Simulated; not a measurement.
# O6Cs6Cu6, PBE: a self-consistent calculation at fixed positions

Program: an electronic-structure code (development build), plane waves with its own PAW datasets. The cell is a slab in vacuum. It was generated, and needn't be a real material.

## Input

Lengths are in Å, energies in eV and positions fractional. Keys for the starting density, mixing and convergence are left out.

```yaml
crystal:
  lattice:
    - [5.923041, 0.0, 0.0]
    - [-0.000542, -5.107066, 0.0]
    - [0.0, 0.0, 32.36047619]
  atoms:
    - { symbol: O, position: [0.243144, 0.735596, 0.29887983] }
    - { symbol: O, position: [0.743109, 0.747902, 0.45714053] }
    - { symbol: O, position: [0.27841, 0.764287, 0.61707395] }
    - { symbol: O, position: [0.265921, 0.253877, 0.38429379] }
    - { symbol: O, position: [0.721134, 0.248955, 0.53713097] }
    - { symbol: O, position: [0.249285, 0.265714, 0.70447262] }
    - { symbol: Cs, position: [0.749525, 0.735054, 0.28841403] }
    - { symbol: Cs, position: [0.226315, 0.746304, 0.44413296] }
    - { symbol: Cs, position: [0.765505, 0.732477, 0.60146783] }
    - { symbol: Cs, position: [0.734554, 0.262536, 0.39522563] }
    - { symbol: Cs, position: [0.267184, 0.279625, 0.55638519] }
    - { symbol: Cs, position: [0.745256, 0.24235, 0.71158597] }
    - { symbol: Cu, position: [0.252967, 0.971765, 0.3437174] }
    - { symbol: Cu, position: [0.74762, 0.038918, 0.5019532] }
    - { symbol: Cu, position: [0.266419, 0.010666, 0.65691591] }
    - { symbol: Cu, position: [0.265573, 0.518643, 0.33703739] }
    - { symbol: Cu, position: [0.769995, 0.498359, 0.49834011] }
    - { symbol: Cu, position: [0.239649, 0.456333, 0.65832566] }
kpoints:
  mp_grid: { grid: [3, 4, 1], shift: [0.0, 0.0, 0.0] }
magnetization:
  spin_polarized: false
scf:
  occupations: { method: fermi_dirac }
hamiltonian:
  pseudopotentials: { kind: paw }
  xc: pbe
basis:
  ecutwfc: 420
efield:
  axis: 3
  dipole_correction: true
```

## Result

- Free energy: -77178.9929 eV per cell, -4287.7218 eV per atom (its zero depends on the PAW datasets)
- Energy extrapolated to zero smearing: -77178.9826 eV per cell
- Valence electrons: 204
- k-points at the start of the run: 7
- Spin: not polarised

Electrons near each atom are the smooth valence density's integral over a sphere (radii in Å: O 0.95, Cs 1.40, Cu 1.40). The spheres may overlap, only waves up to 11 Å⁻¹ are summed, and the values aren't ionic charges.

| Atom | Electrons |
|---|---|
| O 1 | 5.71 |
| O 2 | 5.57 |
| O 3 | 5.59 |
| O 4 | 5.55 |
| O 5 | 5.87 |
| O 6 | 5.58 |
| Cs 7 | 6.70 |
| Cs 8 | 6.70 |
| Cs 9 | 6.70 |
| Cs 10 | 6.70 |
| Cs 11 | 6.72 |
| Cs 12 | 6.69 |
| Cu 13 | 18.83 |
| Cu 14 | 19.71 |
| Cu 15 | 18.96 |
| Cu 16 | 19.35 |
| Cu 17 | 19.18 |
| Cu 18 | 18.95 |

Long-wave Fourier components of the smooth valence density, as its integral over the cell times exp(-iG·r), in electrons:

| h k l | d, Å | Re | Im |
|---|---|---|---|
| 0 0 1 | 32.361 | -138 | -0.48 |
| 0 0 2 | 16.180 | 11.2 | 0.20 |
| 0 0 3 | 10.787 | 52.5 | 0.77 |
| 0 0 4 | 8.090 | -14.6 | -1.25 |
| 0 0 5 | 6.472 | -56.1 | 0.09 |
| 1 0 0 | 5.923 | -3.29 | -34.1 |
| 1 0 1 | 5.826 | 1.75 | 3.12 |
| 1 0 -1 | 5.826 | 1.50 | 2.10 |
| 1 0 2 | 5.562 | 1.39 | 64.2 |
| 1 0 -2 | 5.562 | 2.56 | 64.8 |
| 0 0 6 | 5.393 | 82.4 | 1.93 |
| 1 0 3 | 5.192 | -3.40 | -108 |
| 1 0 -3 | 5.192 | -5.80 | -107 |
| 0 1 0 | 5.107 | -3.42 | -5.05 |

This state isn't known to be the ground state.
